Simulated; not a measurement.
# S8Fe2In4, a composed functional: a self-consistent calculation at fixed positions

Program: an electronic-structure code (development build), plane waves with its own PAW datasets. The cell is a known structure type with other elements put in, at an estimated volume. It was generated, and needn't be a real material.

## Input

Lengths are in Å, energies in eV and positions fractional. Keys for the starting density, mixing and convergence are left out.

```yaml
crystal:
  lattice:
    - [0.0, 5.229843, 5.229843]
    - [5.229843, 0.0, 5.229843]
    - [5.229843, 5.229843, 0.0]
  atoms:
    - { symbol: S, position: [0.383, 0.383, 0.383] }
    - { symbol: S, position: [0.399, 0.867, 0.867] }
    - { symbol: S, position: [0.383, 0.383, 0.851] }
    - { symbol: S, position: [0.867, 0.399, 0.867] }
    - { symbol: S, position: [0.851, 0.383, 0.383] }
    - { symbol: S, position: [0.867, 0.867, 0.867] }
    - { symbol: S, position: [0.383, 0.851, 0.383] }
    - { symbol: S, position: [0.867, 0.867, 0.399] }
    - { symbol: Fe, position: [0.5, 0.5, 0.5] }
    - { symbol: Fe, position: [0.75, 0.75, 0.75] }
    - { symbol: In, position: [0.125, 0.125, 0.125] }
    - { symbol: In, position: [0.625, 0.125, 0.125] }
    - { symbol: In, position: [0.125, 0.125, 0.625] }
    - { symbol: In, position: [0.125, 0.625, 0.125] }
kpoints:
  mp_grid: { grid: [3, 3, 3], shift: [0.0, 0.0, 0.0] }
magnetization:
  spin_polarized: false
scf:
  occupations: { method: fermi_dirac, width: 0.0327 }
  lower_state_search: "off"
hamiltonian:
  pseudopotentials: { kind: paw }
  xc: { exchange: slater, correlation: vwn5 }
basis:
  ecutwfc: 420
```

## Result

- Free energy: -37633.9575 eV per cell, -2688.1398 eV per atom (its zero depends on the PAW datasets)
- Energy extrapolated to zero smearing: -37633.9201 eV per cell
- Valence electrons: 132
- k-points at the start of the run: 4
- Spin: not polarised

Electrons near each atom are the smooth valence density's integral over a sphere (radii in Å: S 1.32, Fe 1.40, In 1.40). The spheres may overlap, only waves up to 11 Å⁻¹ are summed, and the values aren't ionic charges.

| Atom | Electrons |
|---|---|
| S 1 | 5.35 |
| S 2 | 5.35 |
| S 3 | 5.35 |
| S 4 | 5.35 |
| S 5 | 5.35 |
| S 6 | 5.35 |
| S 7 | 5.35 |
| S 8 | 5.35 |
| Fe 9 | 16.40 |
| Fe 10 | 16.40 |
| In 11 | 11.43 |
| In 12 | 11.43 |
| In 13 | 11.43 |
| In 14 | 11.43 |

Long-wave Fourier components of the smooth valence density, as its integral over the cell times exp(-iG·r), in electrons:

| h k l | d, Å | Re | Im |
|---|---|---|---|
| 0 0 1 | 6.039 | -1.07 | 1.07 |
| 0 1 0 | 6.039 | -1.07 | 1.07 |
| 1 0 0 | 6.039 | -1.07 | 1.07 |
| 1 1 1 | 6.039 | -1.07 | -1.07 |
| 0 1 -1 | 3.698 | 25.4 | 0.00 |
| 1 0 -1 | 3.698 | 25.4 | 0.00 |
| 1 1 2 | 3.698 | 25.4 | 0.00 |
| 1 2 1 | 3.698 | 25.4 | 0.00 |
| 1 -1 0 | 3.698 | 25.4 | 0.00 |
| 2 1 1 | 3.698 | 25.4 | 0.00 |
| 0 1 2 | 3.154 | -23.2 | -23.2 |
| 0 2 1 | 3.154 | -23.2 | -23.2 |
| 1 0 2 | 3.154 | -23.2 | -23.2 |
| 1 1 -1 | 3.154 | -23.2 | 23.2 |

This state isn't known to be the ground state.
